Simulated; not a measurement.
# Ag4La4SeBi2O2, LDA: a self-consistent calculation at fixed positions

Program: an electronic-structure code (development build), plane waves with its own PAW datasets. The cell is a stack of two films. It was generated, and needn't be a real material.

## Input

Lengths are in Å, energies in eV and positions fractional. Keys for the starting density, mixing and convergence are left out.

```yaml
crystal:
  lattice:
    - [3.764896, 0.001293, 0.000228]
    - [0.001293, 3.762517, -0.00076]
    - [0.001281, -0.004272, 21.175436]
  atoms:
    - { symbol: Ag, position: [0.056533, 0.420669, 0.123172] }
    - { symbol: Ag, position: [0.059345, 0.433155, 0.295506] }
    - { symbol: Ag, position: [0.064428, 0.421367, 0.469924] }
    - { symbol: Ag, position: [0.039727, 0.438503, 0.63264] }
    - { symbol: La, position: [0.519726, 0.934739, 0.045551] }
    - { symbol: La, position: [0.559509, 0.928966, 0.211494] }
    - { symbol: La, position: [0.548139, 0.931947, 0.376159] }
    - { symbol: La, position: [0.567528, 0.93768, 0.550697] }
    - { symbol: Se, position: [0.428397, 0.63382, 0.940272] }
    - { symbol: Bi, position: [0.39743, 0.611279, 0.731383] }
    - { symbol: Bi, position: [0.926869, 0.127006, 0.852811] }
    - { symbol: O, position: [0.926464, 0.64233, 0.938985] }
    - { symbol: O, position: [0.391289, 0.141742, 0.939572] }
kpoints:
  mp_grid: { grid: [5, 5, 1], shift: [0.0, 0.0, 0.0] }
magnetization:
  spin_polarized: false
scf:
  occupations: { method: fermi_dirac }
  lower_state_search: "off"
hamiltonian:
  pseudopotentials: { kind: paw }
  xc: lda
basis:
  ecutwfc: 420
```

## Result

- Free energy: -84799.5805 eV per cell, -6523.0447 eV per atom (its zero depends on the PAW datasets)
- Energy extrapolated to zero smearing: -84799.4224 eV per cell
- Valence electrons: 178
- k-points at the start of the run: 13
- Spin: not polarised

Electrons near each atom are the smooth valence density's integral over a sphere (radii in Å: Ag 1.40, La 1.40, Se 1.40, Bi 1.40, O 0.95). The spheres may overlap, only waves up to 11 Å⁻¹ are summed, and the values aren't ionic charges.

| Atom | Electrons |
|---|---|
| Ag 1 | 18.19 |
| Ag 2 | 18.18 |
| Ag 3 | 18.14 |
| Ag 4 | 18.18 |
| La 5 | 8.43 |
| La 6 | 8.25 |
| La 7 | 8.24 |
| La 8 | 8.23 |
| Se 9 | 16.30 |
| Bi 10 | 12.80 |
| Bi 11 | 12.63 |
| O 12 | 5.73 |
| O 13 | 5.78 |

Long-wave Fourier components of the smooth valence density, as its integral over the cell times exp(-iG·r), in electrons:

| h k l | d, Å | Re | Im |
|---|---|---|---|
| 0 0 1 | 21.175 | 5.00 | -1.75 |
| 0 0 2 | 10.588 | 10.1 | 2.95 |
| 0 0 3 | 7.059 | 4.78 | 16.4 |
| 0 0 4 | 5.294 | -9.67 | 14.6 |
| 0 0 5 | 4.235 | -30.1 | 4.90 |
| 1 0 0 | 3.765 | 24.0 | -20.9 |
| 0 1 0 | 3.763 | -40.9 | -7.70 |
| 1 0 1 | 3.707 | -18.0 | -9.41 |
| 1 0 -1 | 3.707 | -18.4 | 11.7 |
| 0 1 -1 | 3.705 | 19.1 | 8.88 |
| 0 1 1 | 3.704 | 3.16 | 10.8 |
| 1 0 2 | 3.547 | -10.1 | -9.50 |
| 1 0 -2 | 3.547 | -2.71 | 9.10 |
| 0 1 -2 | 3.546 | 6.97 | -10.5 |

This state isn't known to be the ground state.
